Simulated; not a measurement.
# RuC, B3LYP: a self-consistent calculation at fixed positions

Program: an electronic-structure code (development build), plane waves with its own PAW datasets. The cell is a known structure type with other elements put in, at an estimated volume. It was generated, and needn't be a real material.

## Input

Lengths are in Å, energies in eV and positions fractional. Keys for the starting density, mixing and convergence are left out.

```yaml
crystal:
  lattice:
    - [2.82123624, 0.0, 0.0]
    - [-1.41061761, 2.44326597, 0.0]
    - [0.0, 0.0, 2.75016257]
  atoms:
    - { symbol: Ru, position: [0.0, 0.0, 0.0], spin: 2.0 }
    - { symbol: C, position: [0.66667, 0.33333, 0.5] }
kpoints:
  mp_grid: { grid: [7, 7, 6], shift: [0, 0, 0] }
magnetization:
  spin_polarized: true
scf:
  occupations: { method: fermi_dirac }
hamiltonian:
  pseudopotentials: { kind: paw }
  xc: b3lyp
basis:
  ecutwfc: 420
```

## Result

- Free energy: -6140.3308 eV per cell, -3070.1654 eV per atom (its zero depends on the PAW datasets)
- Energy extrapolated to zero smearing: -6140.3260 eV per cell
- Valence electrons: 20
- k-points at the start of the run: 32
- Spin: collinear
- Total spin moment of the cell: about 0.2 μB

Electrons near each atom are the smooth valence density's integral over a sphere (radii in Å: Ru 1.40, C 1.06). The spheres may overlap, only waves up to 11 Å⁻¹ are summed, and the values aren't ionic charges. The spin moments are the program's own, from other spheres that don't overlap.

| Atom | Electrons | Spin moment, μB |
|---|---|---|
| Ru 1 | 15.86 | 0.15 |
| C 2 | 3.98 | 0.01 |

Long-wave Fourier components of the smooth valence density, as its integral over the cell times exp(-iG·r), in electrons:

| h k l | d, Å | Re | Im |
|---|---|---|---|
| 0 0 1 | 2.750 | 6.82 | 0.00 |
| 0 1 0 | 2.443 | 6.82 | -1.53 |
| 1 0 0 | 2.443 | 6.82 | 1.53 |
| 1 -1 0 | 2.443 | 6.82 | -1.53 |
| 0 1 1 | 1.827 | 5.36 | 0.81 |
| 0 1 -1 | 1.827 | 5.36 | 0.81 |
| 1 0 1 | 1.827 | 5.36 | -0.81 |
| 1 0 -1 | 1.827 | 5.36 | -0.81 |
| 1 -1 1 | 1.827 | 5.36 | 0.81 |
| 1 -1 -1 | 1.827 | 5.36 | 0.81 |
| 1 1 0 | 1.411 | 2.85 | 0.00 |
| 1 -2 0 | 1.411 | 2.85 | 0.00 |
| 2 -1 0 | 1.411 | 2.85 | 0.00 |
| 0 0 2 | 1.375 | 2.72 | 0.00 |

This state isn't known to be the ground state.
